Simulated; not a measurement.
# Ni4Si2O8, PBE +U: a self-consistent calculation at fixed positions

Program: an electronic-structure code (development build), plane waves with its own PAW datasets. The cell matches entry 9005829 of the Crystallography Open Database, at 0.978 times its volume per atom.

## Input

Lengths are in Å, energies in eV and positions fractional. Keys for the starting density, mixing and convergence are left out.

```yaml
crystal:
  lattice:
    - [0.0, 4.01434595, 4.01434595]
    - [4.01434595, 0.0, 4.01434595]
    - [4.01434595, 4.01434595, 0.0]
  atoms:
    - { symbol: Ni, position: [0.625, 0.625, 0.625] }
    - { symbol: Ni, position: [0.125, 0.625, 0.625] }
    - { symbol: Ni, position: [0.625, 0.625, 0.125] }
    - { symbol: Ni, position: [0.625, 0.125, 0.625] }
    - { symbol: Si, position: [0.0, 0.0, 0.0] }
    - { symbol: Si, position: [0.25, 0.25, 0.25] }
    - { symbol: O, position: [0.368, 0.368, 0.368] }
    - { symbol: O, position: [0.354, 0.882, 0.882] }
    - { symbol: O, position: [0.368, 0.368, 0.896] }
    - { symbol: O, position: [0.882, 0.354, 0.882] }
    - { symbol: O, position: [0.896, 0.368, 0.368] }
    - { symbol: O, position: [0.882, 0.882, 0.882] }
    - { symbol: O, position: [0.368, 0.896, 0.368] }
    - { symbol: O, position: [0.882, 0.882, 0.354] }
kpoints:
  mp_grid: { grid: [4, 4, 4], shift: [0.0, 0.0, 0.0] }
magnetization:
  spin_polarized: true
scf:
  occupations: { method: fermi_dirac }
hamiltonian:
  pseudopotentials: { kind: paw }
  xc: pbe
  hubbard:
    projectors: all-electron-ortho-atomic
    sites: [{ species: Ni, l: d, u_eff: 5.72 }]
basis:
  ecutwfc: 420
```

## Result

- Free energy: -29167.2396 eV per cell, -2083.3743 eV per atom (its zero depends on the PAW datasets)
- Energy extrapolated to zero smearing: -29167.2396 eV per cell
- Valence electrons: 128
- k-points at the start of the run: 36 (the crystal's symmetry wasn't imposed)
- Spin: collinear
- Total spin moment of the cell: about 8.0 μB

Electrons near each atom are the smooth valence density's integral over a sphere (radii in Å: Ni 1.38, Si 1.40, O 0.95). The spheres may overlap, only waves up to 11 Å⁻¹ are summed, and the values aren't ionic charges. The spin moments are the program's own, from other spheres that don't overlap.

| Atom | Electrons | Spin moment, μB |
|---|---|---|
| Ni 1 | 17.65 | 1.70 |
| Ni 2 | 17.65 | 1.70 |
| Ni 3 | 17.65 | 1.70 |
| Ni 4 | 17.65 | 1.70 |
| Si 5 | 6.98 | 0.01 |
| Si 6 | 6.98 | 0.01 |
| O 7 | 5.89 | 0.10 |
| O 8 | 5.89 | 0.10 |
| O 9 | 5.89 | 0.10 |
| O 10 | 5.89 | 0.10 |
| O 11 | 5.89 | 0.10 |
| O 12 | 5.89 | 0.10 |
| O 13 | 5.89 | 0.10 |
| O 14 | 5.89 | 0.10 |

Long-wave Fourier components of the smooth valence density, as its integral over the cell times exp(-iG·r), in electrons:

| h k l | d, Å | Re | Im |
|---|---|---|---|
| 0 0 1 | 4.635 | -17.9 | 17.9 |
| 0 1 0 | 4.635 | -17.9 | 17.9 |
| 1 0 0 | 4.635 | -17.9 | 17.9 |
| 1 1 1 | 4.635 | -17.9 | -17.9 |
| 1 2 1 | 2.839 | 1.73 | 0.00 |
| 2 1 1 | 2.839 | 1.73 | 0.00 |
| 0 1 -1 | 2.839 | 1.73 | 0.00 |
| 1 0 -1 | 2.839 | 1.73 | 0.00 |
| 1 1 2 | 2.839 | 1.73 | 0.00 |
| 1 -1 0 | 2.839 | 1.73 | 0.00 |
| 0 1 2 | 2.421 | 17.9 | 17.9 |
| 0 2 1 | 2.421 | 17.9 | 17.9 |
| 1 0 2 | 2.421 | 17.9 | 17.9 |
| 1 1 -1 | 2.421 | 17.9 | -17.9 |

This state isn't known to be the ground state.
